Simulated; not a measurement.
# Sm2P4, LDA: a self-consistent calculation at fixed positions

Program: an electronic-structure code (development build), plane waves with its own PAW datasets. The cell is a known structure type with other elements put in, at an estimated volume. It was generated, and needn't be a real material.

## Input

Lengths are in Å, energies in eV and positions fractional. Keys for the starting density, mixing and convergence are left out.

```yaml
crystal:
  lattice:
    - [3.70031664, 2.40265579, 0.0]
    - [3.70031664, -2.40265579, 0.0]
    - [1.79860264, 0.0, -7.2137919]
  atoms:
    - { symbol: Sm, position: [0.202, 0.798, 0.75], spin: 5, spin_axis: [1.0, 0.0, 0.0] }
    - { symbol: Sm, position: [0.798, 0.202, 0.25], spin: 5, spin_axis: [-0.5, 0.86602, 0.0] }
    - { symbol: P, position: [0.422, 0.158, 0.918] }
    - { symbol: P, position: [0.842, 0.578, 0.582] }
    - { symbol: P, position: [0.578, 0.842, 0.082] }
    - { symbol: P, position: [0.158, 0.422, 0.418] }
kpoints:
  mp_grid: { grid: [5, 5, 3], shift: [0.5, 0.5, 0.0] }
magnetization:
  noncollinear: true
  spin_orbit: false
scf:
  occupations: { method: cold, width: 0.1688 }
hamiltonian:
  pseudopotentials: { kind: paw }
  xc: lda
basis:
  ecutwfc: 420
```

## Result

- Free energy: -18999.4307 eV per cell, -3166.5718 eV per atom (its zero depends on the PAW datasets)
- Energy extrapolated to zero smearing: -18999.4553 eV per cell
- Valence electrons: 52
- k-points at the start of the run: 24
- Spin: spinor wavefunctions
- Total spin moment of the cell: about (0.0, 0.0, 0.0) μB

Electrons near each atom are the smooth valence density's integral over a sphere (radii in Å: Sm 1.40, P 1.39). The spheres may overlap, only waves up to 11 Å⁻¹ are summed, and the values aren't ionic charges. The spin moments are the program's own, under a smooth weight round each atom that overlaps its neighbours', so an atom can show some of a neighbour's spin and they needn't add up to the total.

| Atom | Electrons | Spin moment (x, y, z), μB |
|---|---|---|
| Sm 1 | 13.90 | 4.57, -2.64, 0.00 |
| Sm 2 | 13.90 | -4.57, 2.63, 0.00 |
| P 3 | 5.39 | 0.01, -0.01, 0.00 |
| P 4 | 5.39 | 0.01, -0.01, 0.00 |
| P 5 | 5.39 | -0.01, 0.01, 0.00 |
| P 6 | 5.39 | -0.01, 0.01, 0.00 |

Long-wave Fourier components of the smooth valence density, as its integral over the cell times exp(-iG·r), in electrons:

| h k l | d, Å | Re | Im |
|---|---|---|---|
| 0 1 0 | 3.994 | 4.46 | 0.00 |
| 1 0 0 | 3.994 | 4.46 | 0.00 |
| 0 1 1 | 3.712 | -12.5 | 0.00 |
| 1 0 1 | 3.712 | 12.5 | 0.00 |
| 0 0 2 | 3.607 | -15.3 | 0.00 |
| 1 1 0 | 3.590 | 11.5 | 0.00 |
| 0 1 -1 | 3.310 | 22.9 | 0.00 |
| 1 0 -1 | 3.310 | -22.9 | 0.00 |
| 1 1 2 | 2.923 | -23.0 | 0.00 |
| 0 1 2 | 2.876 | -1.83 | 0.00 |
| 1 0 2 | 2.876 | -1.83 | 0.00 |
| 0 1 -2 | 2.514 | -7.32 | 0.00 |
| 1 0 -2 | 2.514 | -7.32 | 0.00 |
| 1 -1 0 | 2.403 | -11.8 | 0.00 |

This state isn't known to be the ground state. An open f shell has many self-consistent states, and a run often ends in a higher one.
